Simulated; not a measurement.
# Se6CdSn, a composed functional: a self-consistent calculation at fixed positions

Program: an electronic-structure code (development build), plane waves with its own PAW datasets. The cell is a known structure type with other elements put in, at an estimated volume. It was generated, and needn't be a real material.

## Input

Lengths are in Å, energies in eV and positions fractional. Keys for the starting density, mixing and convergence are left out.

```yaml
crystal:
  lattice:
    - [6.484621, 0.0, 0.0]
    - [-3.242311, 5.615851, 0.0]
    - [0.0, -3.743897, 5.824482]
  atoms:
    - { symbol: Se, position: [0.421, 0.23, 0.249] }
    - { symbol: Se, position: [0.019, 0.44, 0.249] }
    - { symbol: Se, position: [0.809, 0.828, 0.249] }
    - { symbol: Se, position: [0.579, 0.77, 0.751] }
    - { symbol: Se, position: [0.981, 0.56, 0.751] }
    - { symbol: Se, position: [0.191, 0.172, 0.751] }
    - { symbol: Cd, position: [0.5, 0.0, 0.5] }
    - { symbol: Sn, position: [0.0, 0.0, 0.0] }
kpoints:
  mp_grid: { grid: [2, 2, 2], shift: [0, 0, 0] }
magnetization:
  spin_polarized: false
scf:
  occupations: { method: fermi_dirac, width: 0.0437 }
hamiltonian:
  pseudopotentials: { kind: paw }
  xc:
    exchange: hjs_pbesol
    correlation: pbesol
    exx: { coeff: 0.219, omega: 0.267 }
basis:
  ecutwfc: 420
```

## Result

The hybrid ran on the mesh above. Its free energy and density were then corrected to a 4×4×3 mesh, by adding the change that a PBEsol run showed between the two meshes.

- Free energy: -46790.0531 eV per cell, -5848.7566 eV per atom (its zero depends on the PAW datasets)
- Valence electrons: 130
- k-points at the start of the run: 4
- Spin: not polarised

Electrons near each atom are the smooth valence density's integral over a sphere (radii in Å: Se 1.40, Cd 1.40, Sn 1.40). The spheres may overlap, only waves up to 11 Å⁻¹ are summed, and the values aren't ionic charges.

| Atom | Electrons |
|---|---|
| Se 1 | 14.79 |
| Se 2 | 14.79 |
| Se 3 | 14.79 |
| Se 4 | 14.79 |
| Se 5 | 14.79 |
| Se 6 | 14.79 |
| Cd 7 | 18.47 |
| Sn 8 | 12.69 |

Long-wave Fourier components of the smooth valence density, as its integral over the cell times exp(-iG·r), in electrons:

| h k l | d, Å | Re | Im |
|---|---|---|---|
| 0 0 1 | 5.824 | -5.39 | 0.00 |
| 1 0 0 | 5.346 | 7.31 | 0.00 |
| 1 -1 0 | 5.346 | 7.32 | 0.00 |
| 0 1 -1 | 5.346 | 7.32 | 0.00 |
| 0 1 0 | 4.724 | 18.4 | 0.00 |
| 1 -1 1 | 4.724 | 18.4 | 0.00 |
| 1 0 -1 | 4.724 | 18.4 | 0.00 |
| 1 0 1 | 3.448 | 31.5 | 0.00 |
| 1 -1 -1 | 3.448 | 31.5 | 0.00 |
| 0 1 -2 | 3.448 | 31.6 | 0.00 |
| 1 1 -1 | 3.242 | -7.45 | 0.00 |
| 2 -1 0 | 3.242 | -7.44 | 0.00 |
| 1 -2 1 | 3.242 | -7.44 | 0.00 |
| 0 1 1 | 2.967 | -15.7 | 0.00 |

This state isn't known to be the ground state.
